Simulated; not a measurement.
# F8Na2Au2, r2SCAN: a self-consistent calculation at fixed positions

Program: an electronic-structure code (development build), plane waves with its own PAW datasets. The cell is strained, with displaced atoms. It was generated, and needn't be a real material.

## Input

Lengths are in Å, energies in eV and positions fractional. Keys for the starting density, mixing and convergence are left out.

```yaml
crystal:
  lattice:
    - [-0.005939, 5.702543, -0.035323]
    - [5.906861, -0.005939, -0.025813]
    - [2.974467, 2.881151, -5.43]
  atoms:
    - { symbol: F, position: [0.843424, 0.331825, 0.740693] }
    - { symbol: F, position: [0.317382, 0.448472, 0.72075] }
    - { symbol: F, position: [0.413608, 0.982313, 0.755592] }
    - { symbol: F, position: [0.986243, 0.786348, 0.744773] }
    - { symbol: F, position: [0.687711, 0.538877, 0.265937] }
    - { symbol: F, position: [0.205604, 0.674371, 0.255125] }
    - { symbol: F, position: [0.061347, 0.205267, 0.249622] }
    - { symbol: F, position: [0.536459, 0.049022, 0.257529] }
    - { symbol: Na, position: [0.267585, 0.26681, 0.492719] }
    - { symbol: Na, position: [0.758007, 0.740682, 0.514795] }
    - { symbol: Au, position: [0.499821, 0.989208, 0.021617] }
    - { symbol: Au, position: [0.997573, 0.513264, 0.017102] }
kpoints:
  mp_grid: { grid: [4, 4, 4], shift: [0.0, 0.0, 0.5] }
magnetization:
  spin_polarized: false
scf:
  occupations: { method: fermi_dirac, width: 0.0693 }
  lower_state_search: "off"
hamiltonian:
  pseudopotentials: { kind: paw }
  xc: r2scan
basis:
  ecutwfc: 500
```

## Result

- Free energy: -35780.0555 eV per cell, -2981.6713 eV per atom (its zero depends on the PAW datasets)
- Energy extrapolated to zero smearing: -35780.0555 eV per cell
- Valence electrons: 112
- k-points at the start of the run: 32
- Spin: not polarised

Electrons near each atom are the smooth valence density's integral over a sphere (radii in Å: F 0.96, Na 1.40, Au 1.40). The spheres may overlap, only waves up to 11 Å⁻¹ are summed, and the values aren't ionic charges.

| Atom | Electrons |
|---|---|
| F 1 | 6.62 |
| F 2 | 6.63 |
| F 3 | 6.66 |
| F 4 | 6.74 |
| F 5 | 6.71 |
| F 6 | 6.68 |
| F 7 | 6.70 |
| F 8 | 6.73 |
| Na 9 | 8.29 |
| Na 10 | 8.16 |
| Au 11 | 17.82 |
| Au 12 | 18.00 |

Long-wave Fourier components of the smooth valence density, as the integral over the cell of the density times exp(-iG·r), in electrons:

| h k l | d, Å | Re | Im |
|---|---|---|---|
| 0 0 1 | 5.399 | 13.0 | -3.40 |
| 0 1 1 | 5.201 | 2.21 | 2.07 |
| 0 1 0 | 5.163 | -4.02 | 0.73 |
| 1 0 1 | 5.068 | 1.87 | 3.70 |
| 1 0 0 | 5.017 | 0.38 | -4.32 |
| 1 -1 0 | 4.107 | -23.9 | -4.12 |
| 1 1 1 | 4.098 | -21.6 | 0.61 |
| 1 1 2 | 3.288 | -33.8 | 9.10 |
| 1 -1 1 | 3.273 | -34.6 | 2.49 |
| 1 -1 -1 | 3.264 | -42.4 | -2.26 |
| 1 1 0 | 3.241 | -39.0 | -0.36 |
| 0 1 2 | 3.086 | 1.57 | 4.11 |
| 0 1 -1 | 3.062 | 3.65 | 2.40 |
| 1 0 2 | 3.061 | -1.10 | 3.20 |

This state isn't known to be the ground state.
